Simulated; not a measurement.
# NH3, a composed functional: a self-consistent calculation at fixed positions

Program: an electronic-structure code (development build), plane waves with its own PAW datasets. The system is an isolated atom, molecule or cluster in a periodic box.

## Input

Lengths are in Å, energies in eV and positions fractional. Keys for the starting density, mixing and convergence are left out.

```yaml
crystal:
  lattice:
    - [9.74457, 0.0, 0.0]
    - [0.0, 8.911894, 0.0]
    - [0.0, 0.0, 9.861286]
  atoms:
    - { symbol: "N", position: [0.495530401, 0.536530424, 0.501003055] }
    - { symbol: H, position: [0.457436636, 0.504583893, 0.418849231] }
    - { symbol: H, position: [0.423866004, 0.495193421, 0.581150769] }
    - { symbol: H, position: [0.576133996, 0.463469576, 0.518522058] }
kpoints:
  mp_grid: { grid: [1, 1, 1], shift: [0.0, 0.0, 0.0] }
magnetization:
  spin_polarized: false
scf:
  occupations: { method: fermi_dirac }
  lower_state_search: "off"
hamiltonian:
  pseudopotentials: { kind: paw }
  xc:
    exchange: { pbe: { weight: 1.0, kappa: 0.635, mu: 0.252 } }
    correlation: pbesol
basis:
  ecutwfc: 420
```

## Result

- Free energy: -434.7273 eV per cell, -108.6818 eV per atom (its zero depends on the PAW datasets)
- Energy extrapolated to zero smearing: -434.7273 eV per cell
- Valence electrons: 8
- k-points at the start of the run: 1
- Spin: not polarised

Electrons near each atom are the smooth valence density's integral over a sphere (radii in Å: N 1.02, H 0.66). The spheres may overlap, only waves up to 11 Å⁻¹ are summed, and the values aren't ionic charges.

| Atom | Electrons |
|---|---|
| N 1 | 5.40 |
| H 2 | 1.13 |
| H 3 | 0.80 |
| H 4 | 0.94 |

Long-wave Fourier components of the smooth valence density, as its integral over the cell times exp(-iG·r), in electrons:

| h k l | d, Å | Re | Im |
|---|---|---|---|
| 0 0 1 | 9.861 | -7.48 | 0.14 |
| 1 0 0 | 9.745 | -7.46 | -0.34 |
| 0 1 0 | 8.912 | -7.37 | 1.07 |
| 1 0 1 | 6.931 | 7.02 | 0.17 |
| 1 0 -1 | 6.931 | 6.96 | 0.37 |
| 0 1 1 | 6.612 | 6.92 | -1.15 |
| 0 1 -1 | 6.612 | 6.88 | -0.89 |
| 1 1 0 | 6.576 | 6.96 | -0.70 |
| 1 -1 0 | 6.576 | 6.81 | 1.37 |
| 1 1 1 | 5.471 | -6.58 | 0.81 |
| 1 1 -1 | 5.471 | -6.48 | 0.64 |
| 1 -1 1 | 5.471 | -6.39 | -1.17 |
| 1 -1 -1 | 5.471 | -6.36 | -1.34 |
| 0 0 2 | 4.931 | 6.15 | -0.24 |

This state isn't known to be the ground state.
